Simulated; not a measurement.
# N2H12B2, RPBE: a self-consistent calculation at fixed positions

Program: an electronic-structure code (development build), plane waves with its own PAW datasets. The cell is a slab in vacuum. It was generated, and needn't be a real material.

## Input

Lengths are in Å, energies in eV and positions fractional. Keys for the starting density, mixing and convergence are left out.

```yaml
crystal:
  lattice:
    - [5.519758, 0.0, 0.0]
    - [0.019786, 5.113795, 0.0]
    - [0.0, 0.0, 20.38225019]
  atoms:
    - { symbol: "N", position: [0.000493, 0.238289, 0.5421879] }
    - { symbol: "N", position: [0.48674, 0.7542, 0.41702952] }
    - { symbol: H, position: [0.992636, 0.473498, 0.54674492] }
    - { symbol: H, position: [0.509074, 0.558073, 0.42545367] }
    - { symbol: H, position: [0.143978, 0.151974, 0.56341381] }
    - { symbol: H, position: [0.353564, 0.85038, 0.43906057] }
    - { symbol: H, position: [0.859396, 0.151723, 0.56006582] }
    - { symbol: H, position: [0.651327, 0.846647, 0.44195355] }
    - { symbol: B, position: [0.974488, 0.1756, 0.46230758] }
    - { symbol: B, position: [0.504758, 0.815861, 0.58297048] }
    - { symbol: H, position: [0.995835, 0.954535, 0.44649757] }
    - { symbol: H, position: [0.493684, 0.0582, 0.57318738] }
    - { symbol: H, position: [0.184289, 0.264103, 0.43355454] }
    - { symbol: H, position: [0.313543, 0.73023, 0.56181651] }
    - { symbol: H, position: [0.821898, 0.268099, 0.43330234] }
    - { symbol: H, position: [0.676504, 0.745163, 0.56242839] }
kpoints:
  mp_grid: { grid: [3, 4, 1], shift: [0.5, 0.0, 0.0] }
magnetization:
  spin_polarized: false
scf:
  occupations: { method: methfessel_paxton, width: 0.2879 }
  lower_state_search: "off"
hamiltonian:
  pseudopotentials: { kind: paw }
  xc: rpbe
efield:
  axis: 3
  dipole_correction: true
basis:
  ecutwfc: 420
```

## Result

- Free energy: -1276.3112 eV per cell, -79.7695 eV per atom (its zero depends on the PAW datasets)
- Energy extrapolated to zero smearing: -1276.3269 eV per cell
- Valence electrons: 28
- k-points at the start of the run: 7
- Spin: not polarised

Electrons near each atom are the smooth valence density's integral over a sphere (radii in Å: N 1.02, H 0.66, B 1.15). The spheres may overlap, only waves up to 11 Å⁻¹ are summed, and the values aren't ionic charges.

| Atom | Electrons |
|---|---|
| N 1 | 5.45 |
| N 2 | 5.29 |
| H 3 | 0.67 |
| H 4 | 0.94 |
| H 5 | 0.98 |
| H 6 | 1.01 |
| H 7 | 1.06 |
| H 8 | 0.77 |
| B 9 | 3.55 |
| B 10 | 3.16 |
| H 11 | 0.81 |
| H 12 | 0.76 |
| H 13 | 0.70 |
| H 14 | 0.76 |
| H 15 | 0.84 |
| H 16 | 0.87 |

Long-wave Fourier components of the smooth valence density, as its integral over the cell times exp(-iG·r), in electrons:

| h k l | d, Å | Re | Im |
|---|---|---|---|
| 0 0 1 | 20.382 | -25.4 | -0.65 |
| 0 0 2 | 10.191 | 18.6 | 0.98 |
| 0 0 3 | 6.794 | -9.34 | -0.80 |
| 1 0 0 | 5.520 | 0.04 | 0.05 |
| 1 0 1 | 5.328 | -0.88 | 1.63 |
| 1 0 -1 | 5.328 | -0.70 | -1.81 |
| 0 1 0 | 5.114 | 4.09 | 0.07 |
| 0 0 4 | 5.096 | 0.18 | 0.09 |
| 0 1 1 | 4.960 | -1.89 | 0.95 |
| 0 1 -1 | 4.960 | -5.59 | 0.14 |
| 1 0 2 | 4.854 | 2.83 | -2.84 |
| 1 0 -2 | 4.854 | 2.56 | 3.22 |
| 0 1 2 | 4.571 | -0.45 | -2.72 |
| 0 1 -2 | 4.571 | 6.03 | -1.50 |

This state isn't known to be the ground state.
